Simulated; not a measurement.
# Sr2Ni2O4, PBE +U: a self-consistent calculation at fixed positions

Program: an electronic-structure code (development build), plane waves with its own PAW datasets. The cell matches entry 2002309 of the Crystallography Open Database, at 1.000 times its volume per atom.

## Input

Lengths are in Å, energies in eV and positions fractional. Keys for the starting density, mixing and convergence are left out.

```yaml
crystal:
  lattice:
    - [1.79061313, 8.18151689, 0.0]
    - [1.79061313, -8.18151689, 0.0]
    - [0.0, 0.0, -3.91524736]
  atoms:
    - { symbol: Sr, position: [0.331, 0.669, 0.75] }
    - { symbol: Sr, position: [0.669, 0.331, 0.25] }
    - { symbol: Ni, position: [0.061, 0.939, 0.75], spin: 2.0 }
    - { symbol: Ni, position: [0.939, 0.061, 0.25], spin: 2.0 }
    - { symbol: O, position: [0.945, 0.055, 0.75] }
    - { symbol: O, position: [0.055, 0.945, 0.25] }
    - { symbol: O, position: [0.181, 0.819, 0.75] }
    - { symbol: O, position: [0.819, 0.181, 0.25] }
kpoints:
  mp_grid: { grid: [5, 5, 5], shift: [0.0, 0.0, 0.0] }
magnetization:
  spin_polarized: true
scf:
  occupations: { method: cold, width: 0.0597 }
hamiltonian:
  pseudopotentials: { kind: paw }
  xc: pbe
  hubbard:
    projectors: all-electron-ortho-atomic
    sites: [{ species: Ni, l: d, u_eff: 6.09 }]
basis:
  ecutwfc: 420
```

## Result

- Free energy: -21038.0658 eV per cell, -2629.7582 eV per atom (its zero depends on the PAW datasets)
- Energy extrapolated to zero smearing: -21038.0658 eV per cell
- Valence electrons: 80
- k-points at the start of the run: 63 (the crystal's symmetry wasn't imposed)
- Spin: collinear, with every site's spin moment under 0.01 μB

Electrons near each atom are the smooth valence density's integral over a sphere (radii in Å: Sr 1.40, Ni 1.38, O 0.95). The spheres may overlap, only waves up to 11 Å⁻¹ are summed, and the values aren't ionic charges.

| Atom | Electrons |
|---|---|
| Sr 1 | 8.14 |
| Sr 2 | 8.14 |
| Ni 3 | 18.01 |
| Ni 4 | 18.01 |
| O 5 | 5.70 |
| O 6 | 5.70 |
| O 7 | 5.64 |
| O 8 | 5.64 |

Long-wave Fourier components of the smooth valence density, as its integral over the cell times exp(-iG·r), in electrons:

| h k l | d, Å | Re | Im |
|---|---|---|---|
| 1 -1 0 | 8.181 | 16.9 | 0.00 |
| 2 -2 0 | 4.091 | -4.28 | 0.00 |
| 1 -1 1 | 3.532 | 11.9 | 0.00 |
| 1 -1 -1 | 3.532 | -11.9 | 0.00 |
| 0 1 0 | 3.498 | 34.6 | 0.00 |
| 1 0 0 | 3.498 | 34.6 | 0.00 |
| 1 -2 0 | 2.994 | 16.0 | 0.00 |
| 2 -1 0 | 2.994 | 16.0 | 0.00 |
| 2 -2 1 | 2.829 | 16.8 | 0.00 |
| 2 -2 -1 | 2.829 | -16.8 | 0.00 |
| 3 -3 0 | 2.727 | -5.68 | 0.00 |
| 0 1 1 | 2.609 | -20.9 | 0.00 |
| 0 1 -1 | 2.609 | 20.9 | 0.00 |
| 1 0 1 | 2.609 | 20.9 | 0.00 |

This state isn't known to be the ground state.
